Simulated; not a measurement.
# B2GdCo2, a composed functional: a self-consistent calculation at fixed positions

Program: an electronic-structure code (development build), plane waves with its own PAW datasets. The cell matches entry 1510995 of the Crystallography Open Database, at 1.021 times its volume per atom.

## Input

Lengths are in Å, energies in eV and positions fractional. Keys for the starting density, mixing and convergence are left out.

```yaml
crystal:
  lattice:
    - [0.0, 3.6532, 0.0]
    - [3.6532, 0.0, 0.0]
    - [1.8266, 1.8266, -4.987404]
  atoms:
    - { symbol: B, position: [0.375, 0.375, 0.25], spin: 0.0 }
    - { symbol: B, position: [0.625, 0.625, 0.75], spin: 0.0 }
    - { symbol: Gd, position: [0.0, 0.0, 0.0], spin: 7.0 }
    - { symbol: Co, position: [0.75, 0.25, 0.5], spin: 3.0 }
    - { symbol: Co, position: [0.25, 0.75, 0.5], spin: 3.0 }
kpoints:
  mp_grid: { grid: [5, 5, 4], shift: [0, 0, 0] }
magnetization:
  spin_polarized: true
scf:
  occupations: { method: fermi_dirac }
hamiltonian:
  pseudopotentials: { kind: paw }
  xc:
    exchange: pbe
    correlation: pbe
    exx: { coeff: 0.222, omega: 0.162 }
basis:
  ecutwfc: 420
```

## Result

- Free energy: -19895.8481 eV per cell, -3979.1696 eV per atom (its zero depends on the PAW datasets)
- Energy extrapolated to zero smearing: -19895.8279 eV per cell
- Valence electrons: 58
- k-points at the start of the run: 33
- Spin: collinear
- Total spin moment of the cell: about 9.7 μB

Electrons near each atom are the smooth valence density's integral over a sphere (radii in Å: B 1.15, Gd 1.40, Co 1.39). The spheres may overlap, only waves up to 11 Å⁻¹ are summed, and the values aren't ionic charges. The spin moments are the program's own, from other spheres that don't overlap.

| Atom | Electrons | Spin moment, μB |
|---|---|---|
| B 1 | 2.64 | -0.23 |
| B 2 | 2.64 | -0.23 |
| Gd 3 | 15.73 | 7.01 |
| Co 4 | 16.92 | 1.70 |
| Co 5 | 16.92 | 1.66 |

Long-wave Fourier components of the smooth valence density, as its integral over the cell times exp(-iG·r), in electrons:

| h k l | d, Å | Re | Im |
|---|---|---|---|
| 0 0 1 | 4.987 | -15.9 | 0.00 |
| 0 1 0 | 3.430 | 9.20 | -0.01 |
| 0 1 1 | 3.430 | 9.21 | 0.01 |
| 1 0 0 | 3.430 | 9.20 | 0.01 |
| 1 0 1 | 3.430 | 9.21 | -0.01 |
| 1 1 1 | 2.583 | -12.1 | 0.00 |
| 1 -1 0 | 2.583 | -12.1 | 0.00 |
| 0 0 2 | 2.494 | 29.2 | 0.00 |
| 0 1 2 | 2.459 | 9.79 | 0.02 |
| 0 1 -1 | 2.459 | 9.80 | -0.02 |
| 1 0 2 | 2.459 | 9.79 | -0.02 |
| 1 0 -1 | 2.459 | 9.80 | 0.02 |
| 1 1 0 | 2.294 | 29.1 | 0.00 |
| 1 1 2 | 2.294 | 29.1 | 0.00 |

This state isn't known to be the ground state.
